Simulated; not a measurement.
# SrAs3Rh6, PBE: a self-consistent calculation at fixed positions

Program: an electronic-structure code (development build), plane waves with its own PAW datasets. The cell is a crystal's, with a point defect. It was generated, and needn't be a real material.

## Input

Lengths are in Å, energies in eV and positions fractional. Keys for the starting density, mixing and convergence are left out.

```yaml
crystal:
  lattice:
    - [7.313059, -0.015345, 0.006631]
    - [-3.669819, 6.349082, -0.011666]
    - [0.003514, -0.00511, 3.869876]
  atoms:
    - { symbol: Sr, position: [0.023407, 0.012301, 0.038728] }
    - { symbol: As, position: [0.795047, 0.193743, 0.511802] }
    - { symbol: As, position: [0.383697, 0.214063, 0.544135] }
    - { symbol: As, position: [0.805422, 0.624691, 0.491373] }
    - { symbol: Rh, position: [0.509793, 0.452767, 0.023838] }
    - { symbol: Rh, position: [0.910113, 0.469865, 0.029569] }
    - { symbol: Rh, position: [0.564939, 0.064234, 0.008537] }
    - { symbol: Rh, position: [0.202245, 0.810306, 0.582636] }
    - { symbol: Rh, position: [0.609618, 0.785334, 0.429079] }
    - { symbol: Rh, position: [0.205974, 0.426986, 0.49277] }
kpoints:
  mp_grid: { grid: [3, 3, 5], shift: [0.5, 0.0, 0.0] }
magnetization:
  spin_polarized: false
scf:
  occupations: { method: fermi_dirac }
  lower_state_search: "off"
hamiltonian:
  pseudopotentials: { kind: paw }
  xc: pbe
basis:
  ecutwfc: 420
```

## Result

- Free energy: -56532.1497 eV per cell, -5653.2150 eV per atom (its zero depends on the PAW datasets)
- Energy extrapolated to zero smearing: -56532.0310 eV per cell
- Valence electrons: 157
- k-points at the start of the run: 23
- Spin: not polarised

Electrons near each atom are the smooth valence density's integral over a sphere (radii in Å: Sr 1.40, As 1.40, Rh 1.40). The spheres may overlap, only waves up to 11 Å⁻¹ are summed, and the values aren't ionic charges.

| Atom | Electrons |
|---|---|
| Sr 1 | 8.20 |
| As 2 | 14.35 |
| As 3 | 14.34 |
| As 4 | 14.45 |
| Rh 5 | 16.30 |
| Rh 6 | 16.24 |
| Rh 7 | 16.23 |
| Rh 8 | 16.11 |
| Rh 9 | 16.29 |
| Rh 10 | 16.12 |

Long-wave Fourier components of the smooth valence density, as its integral over the cell times exp(-iG·r), in electrons:

| h k l | d, Å | Re | Im |
|---|---|---|---|
| 1 -1 0 | 6.347 | -7.89 | -8.37 |
| 0 1 0 | 6.341 | -13.9 | -7.89 |
| 1 0 0 | 6.324 | -13.0 | 11.0 |
| 0 0 1 | 3.870 | -25.6 | -2.78 |
| 1 -2 0 | 3.667 | -18.6 | -0.99 |
| 2 -1 0 | 3.656 | -19.3 | -10.2 |
| 1 1 0 | 3.653 | -13.7 | 5.24 |
| 1 -1 1 | 3.308 | 2.24 | -17.0 |
| 0 1 -1 | 3.307 | -2.68 | -17.1 |
| 1 0 1 | 3.301 | 6.59 | 13.7 |
| 1 0 -1 | 3.300 | -15.7 | 8.82 |
| 1 -1 -1 | 3.300 | -15.0 | -3.96 |
| 0 1 1 | 3.300 | 1.38 | -7.50 |
| 2 -2 0 | 3.173 | 8.66 | -3.08 |

This state isn't known to be the ground state.
